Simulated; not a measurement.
# In2Sb4N2, r2SCAN: a self-consistent calculation at fixed positions

Program: an electronic-structure code (development build), plane waves with its own PAW datasets. The cell is a known structure type with other elements put in, then strained and with its atoms displaced. It was generated, and needn't be a real material.

## Input

Lengths are in Å, energies in eV and positions fractional. Keys for the starting density, mixing and convergence are left out.

```yaml
crystal:
  lattice:
    - [3.580378, 0.002486, 0.008224]
    - [1.783079, -10.232505, 0.017972]
    - [-0.01157, 0.006818, -5.062466]
  atoms:
    - { symbol: In, position: [0.048242, 0.925248, 0.76395] }
    - { symbol: In, position: [0.936109, 0.087835, 0.230555] }
    - { symbol: Sb, position: [0.221897, 0.563114, 0.752232] }
    - { symbol: Sb, position: [0.778836, 0.441238, 0.254465] }
    - { symbol: "N", position: [0.803261, 0.403344, 0.754174] }
    - { symbol: "N", position: [0.209489, 0.596687, 0.222207] }
    - { symbol: Sb, position: [0.382777, 0.230626, 0.732999] }
    - { symbol: Sb, position: [0.617847, 0.757133, 0.241894] }
kpoints:
  mp_grid: { grid: [5, 2, 4], shift: [0.5, 0.5, 0.0] }
magnetization:
  spin_polarized: false
scf:
  occupations: { method: fermi_dirac, width: 0.0134 }
  lower_state_search: "off"
hamiltonian:
  pseudopotentials: { kind: paw }
  xc: r2scan
basis:
  ecutwfc: 500
```

## Result

- Free energy: -37983.8885 eV per cell, -4747.9861 eV per atom (its zero depends on the PAW datasets)
- Energy extrapolated to zero smearing: -37983.8882 eV per cell
- Valence electrons: 96
- k-points at the start of the run: 20
- Spin: not polarised

Electrons near each atom are the smooth valence density's integral over a sphere (radii in Å: In 1.40, Sb 1.40, N 1.02). The spheres may overlap, only waves up to 11 Å⁻¹ are summed, and the values aren't ionic charges.

| Atom | Electrons |
|---|---|
| In 1 | 11.33 |
| In 2 | 11.33 |
| Sb 3 | 12.92 |
| Sb 4 | 12.91 |
| N 5 | 4.61 |
| N 6 | 4.67 |
| Sb 7 | 12.89 |
| Sb 8 | 12.91 |

Long-wave Fourier components of the smooth valence density, as its integral over the cell times exp(-iG·r), in electrons:

| h k l | d, Å | Re | Im |
|---|---|---|---|
| 0 1 0 | 10.234 | -10.4 | -0.43 |
| 0 2 0 | 5.117 | 7.39 | -3.19 |
| 0 0 1 | 5.062 | 2.19 | 0.08 |
| 0 1 -1 | 4.543 | -8.18 | 0.72 |
| 0 1 1 | 4.533 | 10.5 | 3.43 |
| 0 2 -1 | 3.604 | 5.99 | -1.98 |
| 0 2 1 | 3.594 | -2.77 | 0.33 |
| 1 0 0 | 3.528 | 7.01 | 0.74 |
| 1 1 0 | 3.526 | 8.64 | -0.57 |
| 0 3 0 | 3.411 | -10.2 | -0.32 |
| 1 -1 0 | 3.172 | 6.14 | 0.57 |
| 1 2 0 | 3.168 | 7.97 | 0.96 |
| 1 1 -1 | 2.900 | 26.5 | 0.21 |
| 1 0 -1 | 2.900 | -25.1 | -0.25 |

This state isn't known to be the ground state.
